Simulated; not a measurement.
# S4HgMo2Se, PBE: a self-consistent calculation at fixed positions

Program: an electronic-structure code (development build), plane waves with its own PAW datasets. The cell is a crystal's, with a point defect. It was generated, and needn't be a real material.

## Input

Lengths are in Å, energies in eV and positions fractional. Keys for the starting density, mixing and convergence are left out.

```yaml
crystal:
  lattice:
    - [-0.002244, 5.67514, 0.017129]
    - [5.641717, -0.002244, 0.014305]
    - [2.805094, 2.818915, -5.770402]
  atoms:
    - { symbol: S, position: [0.363335, 0.405756, 0.73438] }
    - { symbol: S, position: [0.60292, 0.092368, 0.269548] }
    - { symbol: S, position: [0.915846, 0.859285, 0.737553] }
    - { symbol: S, position: [0.125718, 0.646469, 0.260631] }
    - { symbol: Hg, position: [0.979781, 0.989125, 0.010412] }
    - { symbol: Mo, position: [0.767945, 0.243616, 0.492118] }
    - { symbol: Mo, position: [0.509858, 0.505467, 0.989467] }
    - { symbol: Se, position: [0.407511, 0.004971, 0.058619] }
kpoints:
  mp_grid: { grid: [4, 4, 3], shift: [0.0, 0.0, 0.0] }
magnetization:
  spin_polarized: false
scf:
  occupations: { method: fermi_dirac }
  lower_state_search: "off"
hamiltonian:
  pseudopotentials: { kind: paw }
  xc: pbe
basis:
  ecutwfc: 420
```

## Result

- Free energy: -32797.5839 eV per cell, -4099.6980 eV per atom (its zero depends on the PAW datasets)
- Energy extrapolated to zero smearing: -32797.4398 eV per cell
- Valence electrons: 88
- k-points at the start of the run: 26
- Spin: not polarised

Electrons near each atom are the smooth valence density's integral over a sphere (radii in Å: S 1.32, Hg 1.40, Mo 1.40, Se 1.40). The spheres may overlap, only waves up to 11 Å⁻¹ are summed, and the values aren't ionic charges.

| Atom | Electrons |
|---|---|
| S 1 | 5.26 |
| S 2 | 5.42 |
| S 3 | 5.32 |
| S 4 | 5.57 |
| Hg 5 | 18.82 |
| Mo 6 | 12.31 |
| Mo 7 | 12.41 |
| Se 8 | 15.36 |

Long-wave Fourier components of the smooth valence density, as its integral over the cell times exp(-iG·r), in electrons:

| h k l | d, Å | Re | Im |
|---|---|---|---|
| 0 0 1 | 5.786 | 28.6 | -5.89 |
| 1 0 0 | 5.107 | -4.16 | 4.65 |
| 1 0 1 | 5.083 | -7.63 | -11.5 |
| 0 1 0 | 5.081 | 19.8 | -7.87 |
| 0 1 1 | 5.061 | 17.1 | 3.48 |
| 1 -1 0 | 4.003 | 4.58 | -5.68 |
| 1 1 1 | 3.999 | 2.36 | 0.10 |
| 1 1 0 | 3.302 | 20.3 | 7.11 |
| 1 -1 -1 | 3.293 | 23.5 | -21.9 |
| 1 -1 1 | 3.291 | 19.1 | 8.24 |
| 1 1 2 | 3.278 | 18.5 | -8.37 |
| 1 0 -1 | 3.199 | -3.34 | -14.4 |
| 0 1 -1 | 3.192 | 15.4 | 15.5 |
| 1 0 2 | 3.181 | -6.79 | 9.85 |

This state isn't known to be the ground state.
